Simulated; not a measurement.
# H4Mg2, PBE: a self-consistent calculation at fixed positions

Program: an electronic-structure code (development build), plane waves with its own PAW datasets. The cell is disordered. It was generated, and needn't be a real material.

## Input

Lengths are in Å, energies in eV and positions fractional. Keys for the starting density, mixing and convergence are left out.

```yaml
crystal:
  lattice:
    - [4.708098, 1.312621, 0.295121]
    - [0.605385, 4.112465, 0.736002]
    - [-0.032222, 0.728359, 3.836849]
  atoms:
    - { symbol: H, position: [0.759831, 0.316152, 0.197404] }
    - { symbol: H, position: [0.241855, 0.991318, 0.583018] }
    - { symbol: H, position: [0.653525, 0.774855, 0.589174] }
    - { symbol: H, position: [0.925385, 0.225436, 0.567692] }
    - { symbol: Mg, position: [0.472081, 0.144207, 0.936945] }
    - { symbol: Mg, position: [0.082917, 0.720063, 0.2843] }
kpoints:
  mp_grid: { grid: [4, 5, 5], shift: [0.0, 0.0, 0.5] }
magnetization:
  spin_polarized: false
scf:
  occupations: { method: fermi_dirac }
  lower_state_search: "off"
hamiltonian:
  pseudopotentials: { kind: paw }
  xc: pbe
basis:
  ecutwfc: 420
```

## Result

- Free energy: -3907.3877 eV per cell, -651.2313 eV per atom (its zero depends on the PAW datasets)
- Energy extrapolated to zero smearing: -3907.3642 eV per cell
- Valence electrons: 24
- k-points at the start of the run: 51
- Spin: not polarised

Electrons near each atom are the smooth valence density's integral over a sphere (radii in Å: H 0.66, Mg 1.40). The spheres may overlap, only waves up to 11 Å⁻¹ are summed, and the values aren't ionic charges.

| Atom | Electrons |
|---|---|
| H 1 | 0.55 |
| H 2 | 0.54 |
| H 3 | 0.56 |
| H 4 | 0.51 |
| Mg 5 | 8.78 |
| Mg 6 | 8.80 |

Long-wave Fourier components of the smooth valence density, as its integral over the cell times exp(-iG·r), in electrons:

| h k l | d, Å | Re | Im |
|---|---|---|---|
| 1 0 0 | 4.462 | -0.63 | -4.35 |
| 0 0 1 | 3.651 | 3.63 | -4.14 |
| 0 1 0 | 3.619 | 3.92 | 0.87 |
| 1 1 0 | 3.607 | -2.68 | 10.2 |
| 0 1 1 | 3.168 | 11.8 | -3.33 |
| 1 1 1 | 3.068 | 0.17 | -0.94 |
| 1 0 -1 | 2.898 | -5.41 | 8.12 |
| 1 0 1 | 2.759 | -9.92 | -8.64 |
| 1 -1 0 | 2.381 | -7.34 | -10.2 |
| 2 1 0 | 2.371 | 10.8 | 0.67 |
| 1 -1 -1 | 2.274 | 0.57 | -7.77 |
| 1 1 -1 | 2.250 | -8.78 | 7.71 |
| 2 0 0 | 2.231 | 7.95 | -3.29 |
| 0 1 -1 | 2.219 | -4.09 | -9.00 |

This state isn't known to be the ground state.
